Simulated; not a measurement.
# Co2F4, PBE +U with spin-orbit coupling: a self-consistent calculation at fixed positions

Program: an electronic-structure code (development build), plane waves with its own PAW datasets. The cell matches entry 9009073 of the Crystallography Open Database, at 1.032 times its volume per atom.

## Input

Lengths are in Å, energies in eV and positions fractional. Keys for the starting density, mixing and convergence are left out.

```yaml
crystal:
  lattice:
    - [4.744489, 0.0, 0.0]
    - [0.0, 4.744489, 0.0]
    - [0.0, 0.0, 3.213047]
  atoms:
    - { symbol: Co, position: [0.0, 0.0, 0.0], spin: 3, spin_axis: [0.12222, 0.60267, 0.78857] }
    - { symbol: Co, position: [0.5, 0.5, 0.5], spin: 3, spin_axis: [0.12222, 0.60267, 0.78857] }
    - { symbol: F, position: [0.306, 0.306, 0.0] }
    - { symbol: F, position: [0.194, 0.806, 0.5] }
    - { symbol: F, position: [0.694, 0.694, 0.0] }
    - { symbol: F, position: [0.806, 0.194, 0.5] }
kpoints:
  mp_grid: { grid: [4, 4, 6], shift: [0.5, 0.5, 0.0] }
magnetization:
  noncollinear: true
  spin_orbit: true
scf:
  occupations: { method: cold, width: 0.0498 }
hamiltonian:
  pseudopotentials: { kind: paw_fr }
  xc: pbe
  hubbard:
    projectors: all-electron-ortho-atomic
    sites: [{ species: Co, l: d, u_eff: 5.49 }]
basis:
  ecutwfc: 420
```

## Result

- Free energy: -13484.2118 eV per cell, -2247.3686 eV per atom (its zero depends on the PAW datasets)
- Energy extrapolated to zero smearing: -13484.2118 eV per cell
- Valence electrons: 62
- k-points at the start of the run: 48
- Spin: spinor wavefunctions
- Total spin moment of the cell: about (0.1, 0.1, -0.1) μB

Electrons near each atom are the smooth valence density's integral over a sphere (radii in Å: Co 1.39, F 0.96). The spheres may overlap, only waves up to 11 Å⁻¹ are summed, and the values aren't ionic charges. The spin moments are the program's own, under a smooth weight round each atom that overlaps its neighbours', so an atom can show some of a neighbour's spin and they needn't add up to the total.

| Atom | Electrons | Spin moment (x, y, z), μB |
|---|---|---|
| Co 1 | 16.34 | 2.48, -0.99, -0.01 |
| Co 2 | 16.34 | -2.44, 1.09, -0.03 |
| F 3 | 6.75 | -0.07, 0.04, 0.00 |
| F 4 | 6.75 | 0.07, -0.03, 0.00 |
| F 5 | 6.75 | -0.07, 0.04, 0.00 |
| F 6 | 6.75 | 0.07, -0.03, 0.00 |

Eigenvalues of the Hubbard occupation matrices (spin and orbital together):

- Co 1 3d: 0.02 0.08 0.08 1.00 1.00 1.00 1.00 1.00 1.00 1.00
- Co 2 3d: 0.02 0.08 0.08 1.00 1.00 1.00 1.00 1.00 1.00 1.00

Long-wave Fourier components of the smooth valence density, as its integral over the cell times exp(-iG·r), in electrons:

| h k l | d, Å | Re | Im |
|---|---|---|---|
| 1 1 0 | 3.355 | 28.7 | 0.00 |
| 1 -1 0 | 3.355 | 28.7 | 0.00 |
| 0 1 1 | 2.660 | 16.2 | 0.00 |
| 0 1 -1 | 2.660 | 16.2 | 0.00 |
| 1 0 1 | 2.660 | 16.2 | 0.00 |
| 1 0 -1 | 2.660 | 16.2 | 0.00 |
| 0 2 0 | 2.372 | 7.52 | 0.00 |
| 2 0 0 | 2.372 | 7.52 | 0.00 |
| 1 1 1 | 2.321 | -16.2 | 0.00 |
| 1 1 -1 | 2.321 | -16.2 | 0.00 |
| 1 -1 1 | 2.321 | 16.2 | 0.00 |
| 1 -1 -1 | 2.321 | 16.2 | 0.00 |
| 1 2 0 | 2.122 | 10.3 | 0.00 |
| 1 -2 0 | 2.122 | -10.3 | 0.00 |

This state isn't known to be the ground state.
